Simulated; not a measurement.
# Mn2O6Ca2, PBE: a self-consistent calculation at fixed positions

Program: an electronic-structure code (development build), plane waves with its own PAW datasets. The cell is a known structure type with other elements put in, at an estimated volume. It was generated, and needn't be a real material.

## Input

Lengths are in Å, energies in eV and positions fractional. Keys for the starting density, mixing and convergence are left out.

```yaml
crystal:
  lattice:
    - [3.8787666, 0.0, 0.0]
    - [0.0, 3.8787666, 0.0]
    - [0.0, 0.0, 7.75753321]
  atoms:
    - { symbol: Mn, position: [0.0, 0.0, 0.0], spin: -1.17 }
    - { symbol: Mn, position: [0.0, 0.0, 0.5], spin: 1.17 }
    - { symbol: O, position: [0.5, 0.0, 0.0] }
    - { symbol: O, position: [0.5, 0.0, 0.5] }
    - { symbol: O, position: [0.0, 0.5, 0.0] }
    - { symbol: O, position: [0.0, 0.5, 0.5] }
    - { symbol: O, position: [0.0, 0.0, 0.25] }
    - { symbol: O, position: [0.0, 0.0, 0.75] }
    - { symbol: Ca, position: [0.5, 0.5, 0.25] }
    - { symbol: Ca, position: [0.5, 0.5, 0.75] }
kpoints:
  mp_grid: { grid: [5, 5, 3], shift: [0.5, 0.5, 0.5] }
magnetization:
  spin_polarized: true
scf:
  occupations: { method: fermi_dirac }
hamiltonian:
  pseudopotentials: { kind: paw }
  xc: pbe
basis:
  ecutwfc: 420
```

## Result

- Free energy: -14843.0216 eV per cell, -1484.3022 eV per atom (its zero depends on the PAW datasets)
- Valence electrons: 86
- Spin: collinear
- Total spin moment of the cell: about 0.0 μB

Electrons near each atom are the smooth valence density's integral over a sphere (radii in Å: Mn 1.40, O 0.95, Ca 1.40). The spheres may overlap, only waves up to 11 Å⁻¹ are summed, and the values aren't ionic charges. The spin moments are the program's own, from other spheres that don't overlap.

| Atom | Electrons | Spin moment, μB |
|---|---|---|
| Mn 1 | 15.41 | -2.39 |
| Mn 2 | 15.41 | 2.39 |
| O 3 | 5.66 | -0.06 |
| O 4 | 5.66 | 0.06 |
| O 5 | 5.66 | -0.06 |
| O 6 | 5.66 | 0.06 |
| O 7 | 5.65 | 0.00 |
| O 8 | 5.65 | 0.00 |
| Ca 9 | 8.32 | 0.00 |
| Ca 10 | 8.32 | 0.00 |

Long-wave Fourier components of the smooth valence density, as its integral over the cell times exp(-iG·r), in electrons:

| h k l | d, Å | Re | Im |
|---|---|---|---|
| 0 0 2 | 3.879 | 19.9 | 0.00 |
| 0 1 0 | 3.879 | 19.9 | 0.00 |
| 1 0 0 | 3.879 | 19.9 | 0.00 |
| 0 1 2 | 2.743 | 21.1 | 0.00 |
| 0 1 -2 | 2.743 | 21.1 | 0.00 |
| 1 0 2 | 2.743 | 21.1 | 0.00 |
| 1 0 -2 | 2.743 | 21.1 | 0.00 |
| 1 1 0 | 2.743 | 21.1 | 0.00 |
| 1 -1 0 | 2.743 | 21.1 | 0.00 |
| 1 1 2 | 2.239 | -12.7 | 0.00 |
| 1 1 -2 | 2.239 | -12.7 | 0.00 |
| 1 -1 2 | 2.239 | -12.7 | 0.00 |
| 1 -1 -2 | 2.239 | -12.7 | 0.00 |
| 0 0 4 | 1.939 | 38.4 | 0.00 |

This state isn't known to be the ground state.
